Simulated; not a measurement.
# P2Os2Nb7, r2SCAN: a self-consistent calculation at fixed positions

Program: an electronic-structure code (development build), plane waves with its own PAW datasets. The cell is a crystal's, with a point defect. It was generated, and needn't be a real material.

## Input

Lengths are in Å, energies in eV and positions fractional. Keys for the starting density, mixing and convergence are left out.

```yaml
crystal:
  lattice:
    - [6.381477, -0.000726, 0.020025]
    - [-0.000726, 6.331015, -0.007924]
    - [0.016352, -0.00647, 5.164937]
  atoms:
    - { symbol: P, position: [0.515805, 0.457308, 0.23254] }
    - { symbol: P, position: [0.457465, 0.493729, 0.697975] }
    - { symbol: Os, position: [0.980887, 0.029954, 0.299757] }
    - { symbol: Os, position: [0.004776, 0.019003, 0.785093] }
    - { symbol: Nb, position: [0.101764, 0.674436, 0.06492] }
    - { symbol: Nb, position: [0.391721, 0.207171, 0.011019] }
    - { symbol: Nb, position: [0.863066, 0.345106, 0.98019] }
    - { symbol: Nb, position: [0.125183, 0.348177, 0.49569] }
    - { symbol: Nb, position: [0.341173, 0.836276, 0.512926] }
    - { symbol: Nb, position: [0.813935, 0.655109, 0.532437] }
    - { symbol: Nb, position: [0.629702, 0.198583, 0.484603] }
kpoints:
  mp_grid: { grid: [3, 3, 4], shift: [0.0, 0.0, 0.5] }
magnetization:
  spin_polarized: false
scf:
  occupations: { method: gaussian, width: 0.0538 }
  lower_state_search: "off"
hamiltonian:
  pseudopotentials: { kind: paw }
  xc: r2scan
basis:
  ecutwfc: 500
```

## Result

- Free energy: -56256.4761 eV per cell, -5114.2251 eV per atom (its zero depends on the PAW datasets)
- Energy extrapolated to zero smearing: -56256.4668 eV per cell
- Valence electrons: 133
- k-points at the start of the run: 18
- Spin: not polarised

Electrons near each atom are the smooth valence density's integral over a sphere (radii in Å: P 1.39, Os 1.40, Nb 1.40). The spheres may overlap, only waves up to 11 Å⁻¹ are summed, and the values aren't ionic charges.

| Atom | Electrons |
|---|---|
| P 1 | 5.52 |
| P 2 | 5.12 |
| Os 3 | 15.23 |
| Os 4 | 15.14 |
| Nb 5 | 11.35 |
| Nb 6 | 11.59 |
| Nb 7 | 11.57 |
| Nb 8 | 11.54 |
| Nb 9 | 11.21 |
| Nb 10 | 11.24 |
| Nb 11 | 11.69 |

Long-wave Fourier components of the smooth valence density, as its integral over the cell times exp(-iG·r), in electrons:

| h k l | d, Å | Re | Im |
|---|---|---|---|
| 1 0 0 | 6.381 | 26.2 | -3.39 |
| 0 1 0 | 6.331 | 8.11 | -16.4 |
| 0 0 1 | 5.165 | -12.7 | -1.76 |
| 1 -1 0 | 4.495 | 4.49 | -9.74 |
| 1 1 0 | 4.494 | 16.8 | 1.03 |
| 1 0 1 | 4.027 | 4.91 | -4.92 |
| 0 1 -1 | 4.007 | -2.95 | -7.76 |
| 1 0 -1 | 4.002 | 7.28 | -4.30 |
| 0 1 1 | 3.997 | -5.01 | -6.74 |
| 1 -1 1 | 3.401 | -2.77 | -5.34 |
| 1 1 1 | 3.395 | 9.70 | 5.38 |
| 1 1 -1 | 3.386 | -2.98 | 7.80 |
| 1 -1 -1 | 3.380 | -2.65 | -11.5 |
| 2 0 0 | 3.191 | 17.1 | 6.82 |

This state isn't known to be the ground state.
